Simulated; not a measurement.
# TlGd, PBE: a self-consistent calculation at fixed positions

Program: an electronic-structure code (development build), plane waves with its own PAW datasets. The cell is a known structure type with other elements put in, then strained and with its atoms displaced. It was generated, and needn't be a real material.

## Input

Lengths are in Å, energies in eV and positions fractional. Keys for the starting density, mixing and convergence are left out.

```yaml
crystal:
  lattice:
    - [3.737196, -0.014531, 0.006411]
    - [-0.014531, 3.68419, -0.016205]
    - [0.006411, -0.016205, 3.695913]
  atoms:
    - { symbol: Tl, position: [0.500209, 0.500453, 0.500007] }
    - { symbol: Gd, position: [0.040842, 0.997043, 0.021344] }
kpoints:
  mp_grid: { grid: [5, 5, 5], shift: [0.5, 0.5, 0.0] }
magnetization:
  spin_polarized: false
scf:
  occupations: { method: fermi_dirac }
  lower_state_search: "off"
hamiltonian:
  pseudopotentials: { kind: paw }
  xc: pbe
basis:
  ecutwfc: 420
```

## Result

- Free energy: -20770.1007 eV per cell, -10385.0503 eV per atom (its zero depends on the PAW datasets)
- Energy extrapolated to zero smearing: -20769.7043 eV per cell
- Valence electrons: 31
- k-points at the start of the run: 63
- Spin: not polarised

Electrons near each atom are the smooth valence density's integral over a sphere (radii in Å: Tl 1.40, Gd 1.40). The spheres may overlap, only waves up to 11 Å⁻¹ are summed, and the values aren't ionic charges.

| Atom | Electrons |
|---|---|
| Tl 1 | 11.48 |
| Gd 2 | 15.91 |

Long-wave Fourier components of the smooth valence density, as its integral over the cell times exp(-iG·r), in electrons:

| h k l | d, Å | Re | Im |
|---|---|---|---|
| 1 0 0 | 3.737 | 3.46 | -3.15 |
| 0 0 1 | 3.696 | 3.74 | -1.65 |
| 0 1 0 | 3.684 | 3.85 | 0.25 |
| 1 -1 0 | 2.634 | 14.9 | -2.53 |
| 1 0 1 | 2.632 | 14.5 | -3.56 |
| 1 0 -1 | 2.623 | 15.1 | -1.14 |
| 0 1 -1 | 2.621 | 15.0 | 1.40 |
| 1 1 0 | 2.613 | 14.8 | -2.21 |
| 0 1 1 | 2.598 | 14.9 | -1.08 |
| 1 -1 1 | 2.154 | 2.60 | -2.99 |
| 1 1 -1 | 2.138 | 3.16 | -0.75 |
| 1 -1 -1 | 2.136 | 3.12 | -1.05 |
| 1 1 1 | 2.130 | 2.68 | -2.67 |
| 2 0 0 | 1.869 | 8.44 | -2.92 |

This state isn't known to be the ground state.
